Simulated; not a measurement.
# F6Cr2Lu2, a composed functional: a self-consistent calculation at fixed positions

Program: an electronic-structure code (development build), plane waves with its own PAW datasets. The cell is a known structure type with other elements put in, at an estimated volume. It was generated, and needn't be a real material.

## Input

Lengths are in Å, energies in eV and positions fractional. Keys for the starting density, mixing and convergence are left out.

```yaml
crystal:
  lattice:
    - [-2.834159, 2.834159, 3.756507]
    - [2.834159, -2.834159, 3.756507]
    - [2.834159, 2.834159, -3.756507]
  atoms:
    - { symbol: F, position: [0.75, 0.25, 0.5] }
    - { symbol: F, position: [0.25, 0.75, 0.5] }
    - { symbol: Cr, position: [0.5, 0.0, 0.5] }
    - { symbol: Cr, position: [0.0, 0.5, 0.5] }
    - { symbol: Lu, position: [0.25, 0.25, 0.0] }
    - { symbol: Lu, position: [0.75, 0.75, 0.0] }
    - { symbol: F, position: [0.732, 0.232, 0.964] }
    - { symbol: F, position: [0.232, 0.268, 0.5] }
    - { symbol: F, position: [0.268, 0.768, 0.036] }
    - { symbol: F, position: [0.768, 0.732, 0.5] }
kpoints:
  mp_grid: { grid: [2, 2, 3], shift: [0, 0, 0] }
magnetization:
  spin_polarized: false
scf:
  occupations: { method: fermi_dirac }
hamiltonian:
  pseudopotentials: { kind: paw }
  xc: { preset: r2scan0, exx: 0.065 }
basis:
  ecutwfc: 500
```

## Result

The hybrid ran on the mesh above. Its free energy and density were then corrected to a 4×4×5 mesh, by adding the change that an r2SCAN run showed between the two meshes.

- Free energy: -41103.4475 eV per cell, -4110.3447 eV per atom (its zero depends on the PAW datasets)
- Valence electrons: 120
- k-points at the start of the run: 6
- Spin: not polarised

Electrons near each atom are the smooth valence density's integral over a sphere (radii in Å: F 0.96, Cr 1.40, Lu 1.40). The spheres may overlap, only waves up to 11 Å⁻¹ are summed, and the values aren't ionic charges.

| Atom | Electrons |
|---|---|
| F 1 | 6.85 |
| F 2 | 6.85 |
| Cr 3 | 14.61 |
| Cr 4 | 14.61 |
| Lu 5 | 22.69 |
| Lu 6 | 22.69 |
| F 7 | 6.81 |
| F 8 | 6.80 |
| F 9 | 6.81 |
| F 10 | 6.80 |

Long-wave Fourier components of the smooth valence density, as its integral over the cell times exp(-iG·r), in electrons:

| h k l | d, Å | Re | Im |
|---|---|---|---|
| 0 0 1 | 4.008 | 4.92 | 0.00 |
| 1 -1 0 | 4.008 | 4.90 | 0.00 |
| 1 1 -1 | 3.756 | -4.75 | 0.00 |
| 1 -1 1 | 2.834 | 41.5 | 0.00 |
| 1 -1 -1 | 2.834 | 41.5 | 0.00 |
| 0 2 -1 | 2.741 | -40.2 | 0.00 |
| 1 1 0 | 2.741 | -40.2 | 0.00 |
| 1 1 -2 | 2.741 | -40.2 | 0.00 |
| 2 0 -1 | 2.741 | -40.2 | 0.00 |
| 0 1 1 | 2.402 | 4.17 | 0.00 |
| 0 1 -2 | 2.402 | -4.17 | 0.00 |
| 1 0 1 | 2.402 | -4.17 | 0.00 |
| 1 0 -2 | 2.402 | 4.17 | 0.00 |
| 1 -2 0 | 2.402 | -4.17 | 0.00 |

This state isn't known to be the ground state.
